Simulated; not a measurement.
# Gd2Os4, a composed functional +U: a self-consistent calculation at fixed positions

Program: an electronic-structure code (development build), plane waves with its own PAW datasets. The cell is a known structure type with other elements put in, at an estimated volume. It was generated, and needn't be a real material.

## Input

Lengths are in Å, energies in eV and positions fractional. Keys for the starting density, mixing and convergence are left out.

```yaml
crystal:
  lattice:
    - [0.0, 3.744126, 3.744126]
    - [3.744126, 0.0, 3.744126]
    - [3.744126, 3.744126, 0.0]
  atoms:
    - { symbol: Gd, position: [0.0, 0.0, 0.0] }
    - { symbol: Gd, position: [0.25, 0.25, 0.25] }
    - { symbol: Os, position: [0.625, 0.625, 0.625] }
    - { symbol: Os, position: [0.125, 0.625, 0.625] }
    - { symbol: Os, position: [0.625, 0.625, 0.125] }
    - { symbol: Os, position: [0.625, 0.125, 0.625] }
kpoints:
  mp_grid: { grid: [4, 4, 4], shift: [0.0, 0.0, 0.0] }
magnetization:
  spin_polarized: false
scf:
  occupations: { method: gaussian, width: 0.104 }
hamiltonian:
  pseudopotentials: { kind: paw }
  xc: { exchange: { b88: 0.53, rpw86: 0.47 }, correlation: pbe }
  hubbard:
    projectors: atomic
    sites: [{ species: Os, l: d, u: 2.59, j: 0.7 }]
basis:
  ecutwfc: 420
```

## Result

- Free energy: -64498.2523 eV per cell, -10749.7087 eV per atom (its zero depends on the PAW datasets)
- Energy extrapolated to zero smearing: -64498.1733 eV per cell
- Valence electrons: 100
- k-points at the start of the run: 36 (the crystal's symmetry wasn't imposed)
- Spin: not polarised

Electrons near each atom are the smooth valence density's integral over a sphere (radii in Å: Gd 1.40, Os 1.40). The spheres may overlap, only waves up to 11 Å⁻¹ are summed, and the values aren't ionic charges.

| Atom | Electrons |
|---|---|
| Gd 1 | 16.03 |
| Gd 2 | 16.03 |
| Os 3 | 15.09 |
| Os 4 | 15.09 |
| Os 5 | 15.09 |
| Os 6 | 15.09 |

Eigenvalues of the Hubbard occupation matrices (for one spin):

- Os 3 5d: 0.76 0.76 0.80 0.83 0.83
- Os 4 5d: 0.76 0.76 0.80 0.83 0.83
- Os 5 5d: 0.76 0.76 0.80 0.83 0.83
- Os 6 5d: 0.76 0.76 0.80 0.83 0.83

Long-wave Fourier components of the smooth valence density, as the integral over the cell of the density times exp(-iG·r), in electrons:

| h k l | d, Å | Re | Im |
|---|---|---|---|
| 0 0 1 | 4.323 | -3.51 | 3.51 |
| 0 1 0 | 4.323 | -3.51 | 3.51 |
| 1 0 0 | 4.323 | -3.51 | 3.51 |
| 1 1 1 | 4.323 | -3.51 | -3.51 |
| 0 1 -1 | 2.647 | 18.5 | 0.00 |
| 1 0 -1 | 2.647 | 18.5 | 0.00 |
| 1 1 2 | 2.647 | 18.5 | 0.00 |
| 1 2 1 | 2.647 | 18.5 | 0.00 |
| 1 -1 0 | 2.647 | 18.5 | 0.00 |
| 2 1 1 | 2.647 | 18.5 | 0.00 |
| 0 1 2 | 2.258 | 16.7 | 16.7 |
| 0 2 1 | 2.258 | 16.7 | 16.7 |
| 1 0 2 | 2.258 | 16.7 | 16.7 |
| 1 1 -1 | 2.258 | 16.7 | -16.7 |

This state isn't known to be the ground state. Spin polarisation was switched off, and a magnetic state may lie much lower.
